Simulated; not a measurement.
# Al4C2Ge, PBEsol with spin-orbit coupling: a self-consistent calculation at fixed positions

Program: an electronic-structure code (development build), plane waves with its own PAW datasets. The cell is a crystal's, with a point defect. It was generated, and needn't be a real material.

## Input

Lengths are in Å, energies in eV and positions fractional. Keys for the starting density, mixing and convergence are left out.

```yaml
crystal:
  lattice:
    - [3.460246, -0.02579, 0.015477]
    - [-1.752458, 3.056088, -0.009915]
    - [-1.698857, 1.021007, 8.743256]
  atoms:
    - { symbol: Al, position: [0.111504, 0.881511, 0.396548] }
    - { symbol: Al, position: [0.898179, 0.077689, 0.635185] }
    - { symbol: C, position: [0.19389, 0.764511, 0.647518] }
    - { symbol: Ge, position: [0.73828, 0.245609, 0.353815] }
    - { symbol: Al, position: [0.323533, 0.714914, 0.876917] }
    - { symbol: Al, position: [0.718312, 0.322151, 0.089609] }
    - { symbol: C, position: [0.055991, 0.952287, 0.012868] }
kpoints:
  mp_grid: { grid: [6, 6, 2], shift: [0.5, 0.0, 0.5] }
magnetization:
  noncollinear: true
  spin_orbit: true
scf:
  occupations: { method: gaussian, width: 0.0193 }
hamiltonian:
  pseudopotentials: { kind: paw_fr }
  xc: pbesol
basis:
  ecutwfc: 420
```

## Result

- Free energy: -6839.8165 eV per cell, -977.1166 eV per atom (its zero depends on the PAW datasets)
- Energy extrapolated to zero smearing: -6839.8165 eV per cell
- Valence electrons: 34
- k-points at the start of the run: 36
- Spin: spinor wavefunctions, with every site's spin moment under 0.01 μB

Electrons near each atom are the smooth valence density's integral over a sphere (radii in Å: Al 1.40, C 1.06, Ge 1.40). The spheres may overlap, only waves up to 11 Å⁻¹ are summed, and the values aren't ionic charges.

| Atom | Electrons |
|---|---|
| Al 1 | 3.55 |
| Al 2 | 2.82 |
| C 3 | 3.97 |
| Ge 4 | 14.14 |
| Al 5 | 2.36 |
| Al 6 | 2.62 |
| C 7 | 3.77 |

Long-wave Fourier components of the smooth valence density, as its integral over the cell times exp(-iG·r), in electrons:

| h k l | d, Å | Re | Im |
|---|---|---|---|
| 0 0 1 | 8.752 | -6.43 | -7.15 |
| 0 0 2 | 4.376 | -0.11 | 7.77 |
| 0 1 0 | 3.023 | 3.41 | -6.43 |
| 1 -1 -1 | 3.004 | 9.09 | -6.44 |
| 1 0 0 | 2.972 | 2.91 | 6.55 |
| 0 1 1 | 2.963 | -8.65 | 4.95 |
| 1 -1 0 | 2.955 | -10.6 | -3.16 |
| 0 0 3 | 2.917 | 13.8 | -3.74 |
| 1 0 -1 | 2.910 | -8.03 | -6.19 |
| 0 1 -1 | 2.762 | 10.5 | 5.00 |
| 1 -1 -2 | 2.740 | 5.15 | 6.29 |
| 1 0 1 | 2.727 | 10.5 | -4.00 |
| 1 -1 1 | 2.632 | 7.69 | 5.10 |
| 0 1 2 | 2.631 | 12.0 | 2.11 |

This state isn't known to be the ground state.
